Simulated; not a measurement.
# F12K2Be2, a composed functional: a self-consistent calculation at fixed positions

Program: an electronic-structure code (development build), plane waves with its own PAW datasets. The cell is a known structure type with other elements put in, then strained and with its atoms displaced. It was generated, and needn't be a real material.

## Input

Lengths are in Å, energies in eV and positions fractional. Keys for the starting density, mixing and convergence are left out.

```yaml
crystal:
  lattice:
    - [4.998759, -0.004589, -0.062016]
    - [-0.004589, 4.855472, 0.043527]
    - [-0.12032, 0.084449, 9.959565]
  atoms:
    - { symbol: F, position: [0.270202, 0.074578, 0.119959] }
    - { symbol: F, position: [0.105998, 0.66682, 0.90747] }
    - { symbol: F, position: [0.675673, 0.912896, 0.089764] }
    - { symbol: F, position: [0.845124, 0.231006, 0.922938] }
    - { symbol: F, position: [0.716804, 0.159778, 0.595572] }
    - { symbol: F, position: [0.858446, 0.719349, 0.369516] }
    - { symbol: F, position: [0.308396, 0.86405, 0.591287] }
    - { symbol: F, position: [0.093473, 0.246942, 0.397104] }
    - { symbol: F, position: [0.325907, 0.721161, 0.230317] }
    - { symbol: F, position: [0.742099, 0.686127, 0.731181] }
    - { symbol: F, position: [0.762434, 0.312338, 0.275495] }
    - { symbol: F, position: [0.292242, 0.273424, 0.773152] }
    - { symbol: K, position: [0.522674, 0.537658, 0.988793] }
    - { symbol: K, position: [0.483779, 0.507025, 0.481478] }
    - { symbol: Be, position: [0.983352, 0.986728, 0.261179] }
    - { symbol: Be, position: [0.991066, 0.000913, 0.741188] }
kpoints:
  mp_grid: { grid: [4, 4, 2], shift: [0.5, 0.0, 0.5] }
magnetization:
  spin_polarized: false
scf:
  occupations: { method: fermi_dirac }
  lower_state_search: "off"
hamiltonian:
  pseudopotentials: { kind: paw }
  xc: { exchange: r2scan, correlation: pbe }
basis:
  ecutwfc: 500
```

## Result

- Free energy: -12972.1648 eV per cell, -810.7603 eV per atom (its zero depends on the PAW datasets)
- Energy extrapolated to zero smearing: -12971.7205 eV per cell
- Valence electrons: 106
- k-points at the start of the run: 16
- Spin: not polarised

Electrons near each atom are the smooth valence density's integral over a sphere (radii in Å: F 0.96, K 1.40, Be 1.31). The spheres may overlap, only waves up to 11 Å⁻¹ are summed, and the values aren't ionic charges.

| Atom | Electrons |
|---|---|
| F 1 | 6.48 |
| F 2 | 6.50 |
| F 3 | 6.51 |
| F 4 | 6.49 |
| F 5 | 6.54 |
| F 6 | 6.62 |
| F 7 | 6.52 |
| F 8 | 6.53 |
| F 9 | 6.48 |
| F 10 | 6.53 |
| F 11 | 6.51 |
| F 12 | 6.52 |
| K 13 | 7.99 |
| K 14 | 7.96 |
| Be 15 | 1.61 |
| Be 16 | 1.02 |

Long-wave Fourier components of the smooth valence density, as its integral over the cell times exp(-iG·r), in electrons:

| h k l | d, Å | Re | Im |
|---|---|---|---|
| 0 0 1 | 9.956 | 0.76 | -3.26 |
| 1 0 0 | 4.998 | -5.87 | 3.88 |
| 0 0 2 | 4.978 | 2.94 | 3.21 |
| 0 1 0 | 4.855 | -3.75 | 0.94 |
| 1 0 -1 | 4.511 | -0.33 | 0.09 |
| 1 0 1 | 4.423 | -0.36 | -1.85 |
| 0 1 1 | 4.394 | 3.24 | -0.49 |
| 0 1 -1 | 4.334 | -0.22 | 4.90 |
| 1 0 -2 | 3.571 | -3.11 | -18.6 |
| 0 1 2 | 3.506 | 3.96 | -22.0 |
| 1 -1 0 | 3.485 | 2.23 | 2.81 |
| 1 0 2 | 3.485 | -8.61 | 20.8 |
| 1 1 0 | 3.480 | 8.38 | -7.93 |
| 0 1 -2 | 3.446 | -6.38 | 20.5 |

This state isn't known to be the ground state.
